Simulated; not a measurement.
# Pt5La, PBEsol: a self-consistent calculation at fixed positions

Program: an electronic-structure code (development build), plane waves with its own PAW datasets. The cell matches entry 1523073 of the Crystallography Open Database, at 0.989 times its volume per atom.

## Input

Lengths are in Å, energies in eV and positions fractional. Keys for the starting density, mixing and convergence are left out.

```yaml
crystal:
  lattice:
    - [5.372475, 0.0, 0.0]
    - [-2.686237, 4.652704, 0.0]
    - [0.0, 0.0, 4.3713]
  atoms:
    - { symbol: Pt, position: [0.3333, 0.6667, 0.0] }
    - { symbol: Pt, position: [0.6666, 0.3333, 0.0] }
    - { symbol: Pt, position: [0.5, 0.0, 0.5] }
    - { symbol: Pt, position: [0.5, 0.5, 0.5] }
    - { symbol: Pt, position: [0.0, 0.5, 0.5] }
    - { symbol: La, position: [0.0, 0.0, 0.0] }
kpoints:
  mp_grid: { grid: [4, 4, 4], shift: [0.0, 0.0, 0.0] }
magnetization:
  spin_polarized: false
scf:
  occupations: { method: gaussian, width: 0.2961 }
  lower_state_search: "off"
hamiltonian:
  pseudopotentials: { kind: paw }
  xc: pbesol
basis:
  ecutwfc: 420
```

## Result

- Free energy: -68084.8548 eV per cell, -11347.4758 eV per atom (its zero depends on the PAW datasets)
- Energy extrapolated to zero smearing: -68084.7718 eV per cell
- Valence electrons: 101
- k-points at the start of the run: 21
- Spin: not polarised

Electrons near each atom are the smooth valence density's integral over a sphere (radii in Å: Pt 1.40, La 1.40). The spheres may overlap, only waves up to 11 Å⁻¹ are summed, and the values aren't ionic charges.

| Atom | Electrons |
|---|---|
| Pt 1 | 17.16 |
| Pt 2 | 17.16 |
| Pt 3 | 17.17 |
| Pt 4 | 17.17 |
| Pt 5 | 17.17 |
| La 6 | 8.19 |

Long-wave Fourier components of the smooth valence density, as its integral over the cell times exp(-iG·r), in electrons:

| h k l | d, Å | Re | Im |
|---|---|---|---|
| 0 1 0 | 4.653 | -21.9 | 0.00 |
| 1 -1 0 | 4.653 | -22.0 | 0.00 |
| 1 0 0 | 4.653 | -22.0 | 0.00 |
| 0 0 1 | 4.371 | -7.37 | 0.00 |
| 0 1 1 | 3.186 | 4.37 | 0.00 |
| 0 1 -1 | 3.186 | 4.37 | 0.00 |
| 1 -1 1 | 3.186 | 4.37 | 0.00 |
| 1 -1 -1 | 3.186 | 4.37 | 0.00 |
| 1 0 1 | 3.186 | 4.37 | 0.00 |
| 1 0 -1 | 3.186 | 4.37 | 0.00 |
| 1 -2 0 | 2.686 | 12.7 | 0.01 |
| 1 1 0 | 2.686 | 12.7 | 0.01 |
| 2 -1 0 | 2.686 | 12.7 | 0.01 |
| 0 2 0 | 2.326 | 18.3 | 0.00 |

This state isn't known to be the ground state.
